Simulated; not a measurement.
# O4Bi2IEr, r2SCAN: a self-consistent calculation at fixed positions

Program: an electronic-structure code (development build), plane waves with its own PAW datasets. The cell matches entry 1521899 of the Crystallography Open Database, at 0.996 times its volume per atom.

## Input

Lengths are in Å, energies in eV and positions fractional. Keys for the starting density, mixing and convergence are left out.

```yaml
crystal:
  lattice:
    - [3.8849677, 0.0, 0.0]
    - [0.0, 3.8849677, 0.0]
    - [0.0, 0.0, 9.5426217]
  atoms:
    - { symbol: O, position: [0.0, 0.5, 0.1395] }
    - { symbol: O, position: [0.5, 0.0, 0.1395] }
    - { symbol: O, position: [0.0, 0.5, 0.8605] }
    - { symbol: O, position: [0.5, 0.0, 0.8605] }
    - { symbol: Bi, position: [0.5, 0.5, 0.258] }
    - { symbol: Bi, position: [0.5, 0.5, 0.742] }
    - { symbol: I, position: [0.0, 0.0, 0.5] }
    - { symbol: Er, position: [0.0, 0.0, 0.0] }
kpoints:
  mp_grid: { grid: [5, 5, 2], shift: [0.0, 0.0, 0.0] }
magnetization:
  spin_polarized: false
scf:
  occupations: { method: gaussian, width: 0.1248 }
  lower_state_search: standard
hamiltonian:
  pseudopotentials: { kind: paw }
  xc: r2scan
basis:
  ecutwfc: 500
```

## Result

- Free energy: -46726.0977 eV per cell, -5840.7622 eV per atom (its zero depends on the PAW datasets)
- Energy extrapolated to zero smearing: -46726.0300 eV per cell
- Valence electrons: 93
- k-points at the start of the run: 26 (the crystal's symmetry wasn't imposed)
- Spin: not polarised

Electrons near each atom are the smooth valence density's integral over a sphere (radii in Å: O 0.95, Bi 1.40, I 1.40, Er 1.40). The spheres may overlap, only waves up to 11 Å⁻¹ are summed, and the values aren't ionic charges.

| Atom | Electrons |
|---|---|
| O 1 | 5.72 |
| O 2 | 5.72 |
| O 3 | 5.72 |
| O 4 | 5.72 |
| Bi 5 | 12.70 |
| Bi 6 | 12.70 |
| I 7 | 15.16 |
| Er 8 | 19.99 |

Long-wave Fourier components of the smooth valence density, as its integral over the cell times exp(-iG·r), in electrons:

| h k l | d, Å | Re | Im |
|---|---|---|---|
| 0 0 1 | 9.543 | 18.4 | 0.00 |
| 0 0 2 | 4.771 | 5.63 | 0.00 |
| 0 1 0 | 3.885 | 9.42 | 0.00 |
| 1 0 0 | 3.885 | 9.41 | 0.00 |
| 0 1 1 | 3.598 | 5.47 | 0.00 |
| 0 1 -1 | 3.598 | 5.47 | 0.00 |
| 1 0 1 | 3.598 | 5.47 | 0.00 |
| 1 0 -1 | 3.598 | 5.47 | 0.00 |
| 0 0 3 | 3.181 | -9.46 | 0.00 |
| 0 1 2 | 3.013 | 40.4 | 0.00 |
| 0 1 -2 | 3.013 | 40.4 | 0.00 |
| 1 0 2 | 3.013 | 40.4 | 0.00 |
| 1 0 -2 | 3.013 | 40.4 | 0.00 |
| 1 1 0 | 2.747 | 20.1 | 0.00 |

This state isn't known to be the ground state.
